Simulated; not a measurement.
# N2CaC, PBE: a self-consistent calculation at fixed positions

Program: an electronic-structure code (development build), plane waves with its own PAW datasets. The cell is strained, with displaced atoms. It was generated, and needn't be a real material.

## Input

Lengths are in Å, energies in eV and positions fractional. Keys for the starting density, mixing and convergence are left out.

```yaml
crystal:
  lattice:
    - [1.315638, -3.716551, 0.00033]
    - [-0.060372, 2.081754, -3.223987]
    - [4.048667, 3.614579, 0.040039]
  atoms:
    - { symbol: "N", position: [0.433982, 0.58223, 0.27161] }
    - { symbol: "N", position: [0.583779, 0.425767, 0.73281] }
    - { symbol: Ca, position: [0.987736, 0.98886, 0.006268] }
    - { symbol: C, position: [0.492306, 0.493111, 0.494288] }
kpoints:
  mp_grid: { grid: [6, 6, 4], shift: [0.5, 0.5, 0.0] }
magnetization:
  spin_polarized: false
scf:
  occupations: { method: fermi_dirac }
  lower_state_search: "off"
hamiltonian:
  pseudopotentials: { kind: paw }
  xc: pbe
basis:
  ecutwfc: 420
```

## Result

- Free energy: -2838.0371 eV per cell, -709.5093 eV per atom (its zero depends on the PAW datasets)
- Energy extrapolated to zero smearing: -2838.0371 eV per cell
- Valence electrons: 24
- k-points at the start of the run: 72
- Spin: not polarised

Electrons near each atom are the smooth valence density's integral over a sphere (radii in Å: N 1.02, Ca 1.40, C 1.06). The spheres may overlap, only waves up to 11 Å⁻¹ are summed, and the values aren't ionic charges.

| Atom | Electrons |
|---|---|
| N 1 | 5.64 |
| N 2 | 5.45 |
| Ca 3 | 8.37 |
| C 4 | 5.94 |

Long-wave Fourier components of the smooth valence density, as the integral over the cell of the density times exp(-iG·r), in electrons:

| h k l | d, Å | Re | Im |
|---|---|---|---|
| 0 0 1 | 4.935 | 3.51 | -0.34 |
| 1 -1 -1 | 3.299 | -3.07 | 0.48 |
| 1 0 0 | 3.268 | -3.10 | 0.72 |
| 0 1 0 | 3.229 | -3.00 | 0.50 |
| 1 0 -1 | 3.107 | 12.0 | 0.51 |
| 1 -1 0 | 3.082 | 12.1 | -0.06 |
| 0 1 1 | 2.967 | 11.7 | 0.19 |
| 0 1 -1 | 2.497 | 4.32 | 0.52 |
| 1 -1 -2 | 2.495 | 4.33 | 0.27 |
| 0 0 2 | 2.467 | 0.67 | -0.08 |
| 1 0 1 | 2.456 | 4.36 | 0.48 |
| 1 0 -2 | 2.260 | 6.70 | 0.64 |
| 1 -1 1 | 2.232 | 6.58 | -0.42 |
| 0 1 2 | 2.165 | 6.29 | -0.44 |

This state isn't known to be the ground state.
